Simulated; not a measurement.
# Ga2Ca2N2, PBEsol: a self-consistent calculation at fixed positions

Program: an electronic-structure code (development build), plane waves with its own PAW datasets. The cell is disordered. It was generated, and needn't be a real material.

## Input

Lengths are in Å, energies in eV and positions fractional. Keys for the starting density, mixing and convergence are left out.

```yaml
crystal:
  lattice:
    - [3.684867, -0.041464, -0.853009]
    - [-0.024189, 5.642419, 1.099853]
    - [0.839342, -0.890397, 4.84164]
  atoms:
    - { symbol: Ga, position: [0.856492, 0.311862, 0.895516] }
    - { symbol: Ga, position: [0.237355, 0.579916, 0.190507] }
    - { symbol: Ca, position: [0.594562, 0.180624, 0.37853] }
    - { symbol: Ca, position: [0.132398, 0.879704, 0.762632] }
    - { symbol: "N", position: [0.159847, 0.464565, 0.589072] }
    - { symbol: "N", position: [0.627433, 0.671037, 0.507651] }
kpoints:
  mp_grid: { grid: [5, 3, 4], shift: [0.5, 0.0, 0.5] }
magnetization:
  spin_polarized: false
scf:
  occupations: { method: fermi_dirac }
  lower_state_search: "off"
hamiltonian:
  pseudopotentials: { kind: paw }
  xc: pbesol
basis:
  ecutwfc: 420
```

## Result

- Free energy: -11828.5847 eV per cell, -1971.4308 eV per atom (its zero depends on the PAW datasets)
- Energy extrapolated to zero smearing: -11828.5335 eV per cell
- Valence electrons: 56
- k-points at the start of the run: 30
- Spin: not polarised

Electrons near each atom are the smooth valence density's integral over a sphere (radii in Å: Ga 1.40, Ca 1.40, N 1.02). The spheres may overlap, only waves up to 11 Å⁻¹ are summed, and the values aren't ionic charges.

| Atom | Electrons |
|---|---|
| Ga 1 | 12.13 |
| Ga 2 | 12.14 |
| Ca 3 | 8.54 |
| Ca 4 | 8.55 |
| N 5 | 4.54 |
| N 6 | 4.45 |

Long-wave Fourier components of the smooth valence density, as its integral over the cell times exp(-iG·r), in electrons:

| h k l | d, Å | Re | Im |
|---|---|---|---|
| 0 1 0 | 5.739 | -11.7 | -3.92 |
| 0 0 1 | 4.987 | -0.10 | 1.34 |
| 0 1 1 | 3.777 | -0.95 | 2.98 |
| 1 0 0 | 3.771 | 5.49 | -3.77 |
| 0 1 -1 | 3.752 | -4.68 | -10.3 |
| 1 -1 0 | 3.238 | -17.3 | 5.83 |
| 1 0 -1 | 3.087 | 14.4 | -11.1 |
| 1 1 0 | 3.071 | 11.4 | 4.85 |
| 1 0 1 | 2.935 | 4.07 | 10.0 |
| 0 2 0 | 2.869 | -3.83 | -1.27 |
| 1 -1 -1 | 2.779 | -14.2 | 0.82 |
| 1 1 -1 | 2.662 | -7.19 | -8.18 |
| 1 -1 1 | 2.657 | -0.28 | 4.60 |
| 1 1 1 | 2.571 | 21.1 | -2.81 |

This state isn't known to be the ground state.
